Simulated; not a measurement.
# Au4Sb8, PBE: a self-consistent calculation at fixed positions

Program: an electronic-structure code (development build), plane waves with its own PAW datasets. The cell is a slab in vacuum. It was generated, and needn't be a real material.

## Input

Lengths are in Å, energies in eV and positions fractional. Keys for the starting density, mixing and convergence are left out.

```yaml
crystal:
  lattice:
    - [6.886044, 0.0, 0.0]
    - [0.042508, -6.720852, 0.0]
    - [0.0, 0.0, 17.324856]
  atoms:
    - { symbol: Au, position: [0.005056, 0.996375, 0.094414] }
    - { symbol: Au, position: [0.437442, 0.505791, 0.110156] }
    - { symbol: Au, position: [0.484463, 0.00981, 0.305091] }
    - { symbol: Au, position: [0.029212, 0.455917, 0.284937] }
    - { symbol: Sb, position: [0.385084, 0.396169, 0.234079] }
    - { symbol: Sb, position: [0.098162, 0.912816, 0.341557] }
    - { symbol: Sb, position: [0.92513, 0.672892, 0.13837] }
    - { symbol: Sb, position: [0.565253, 0.133894, 0.043469] }
    - { symbol: Sb, position: [0.66611, 0.601842, 0.324146] }
    - { symbol: Sb, position: [0.925726, 0.166162, 0.229115] }
    - { symbol: Sb, position: [0.155412, 0.387132, 0.028048] }
    - { symbol: Sb, position: [0.385314, 0.941855, 0.148844] }
kpoints:
  mp_grid: { grid: [3, 3, 1], shift: [0.0, 0.5, 0.0] }
magnetization:
  spin_polarized: false
scf:
  occupations: { method: fermi_dirac }
  lower_state_search: "off"
hamiltonian:
  pseudopotentials: { kind: paw }
  xc: pbe
basis:
  ecutwfc: 420
```

## Result

- Free energy: -104466.3011 eV per cell, -8705.5251 eV per atom (its zero depends on the PAW datasets)
- Energy extrapolated to zero smearing: -104466.1533 eV per cell
- Valence electrons: 196
- k-points at the start of the run: 5
- Spin: not polarised

Electrons near each atom are the smooth valence density's integral over a sphere (radii in Å: Au 1.40, Sb 1.40). The spheres may overlap, only waves up to 11 Å⁻¹ are summed, and the values aren't ionic charges.

| Atom | Electrons |
|---|---|
| Au 1 | 17.99 |
| Au 2 | 18.08 |
| Au 3 | 17.72 |
| Au 4 | 18.09 |
| Sb 5 | 13.33 |
| Sb 6 | 12.94 |
| Sb 7 | 13.11 |
| Sb 8 | 13.07 |
| Sb 9 | 12.96 |
| Sb 10 | 13.32 |
| Sb 11 | 13.01 |
| Sb 12 | 13.11 |

Long-wave Fourier components of the smooth valence density, as its integral over the cell times exp(-iG·r), in electrons:

| h k l | d, Å | Re | Im |
|---|---|---|---|
| 0 0 1 | 17.325 | 55.1 | -142 |
| 0 0 2 | 8.662 | -42.3 | -36.5 |
| 1 0 0 | 6.886 | 4.21 | -19.4 |
| 0 1 0 | 6.721 | 2.50 | -11.4 |
| 1 0 1 | 6.399 | -11.7 | -15.9 |
| 1 0 -1 | 6.399 | 10.1 | -8.37 |
| 0 1 1 | 6.266 | -3.62 | -15.3 |
| 0 1 -1 | 6.266 | 2.04 | -14.0 |
| 0 0 3 | 5.775 | 26.0 | -11.4 |
| 1 0 2 | 5.390 | -12.7 | -1.35 |
| 1 0 -2 | 5.390 | 6.76 | -3.07 |
| 0 1 2 | 5.310 | 0.51 | -2.63 |
| 0 1 -2 | 5.310 | 10.9 | -3.18 |
| 1 1 0 | 4.825 | -8.50 | 6.56 |

This state isn't known to be the ground state.
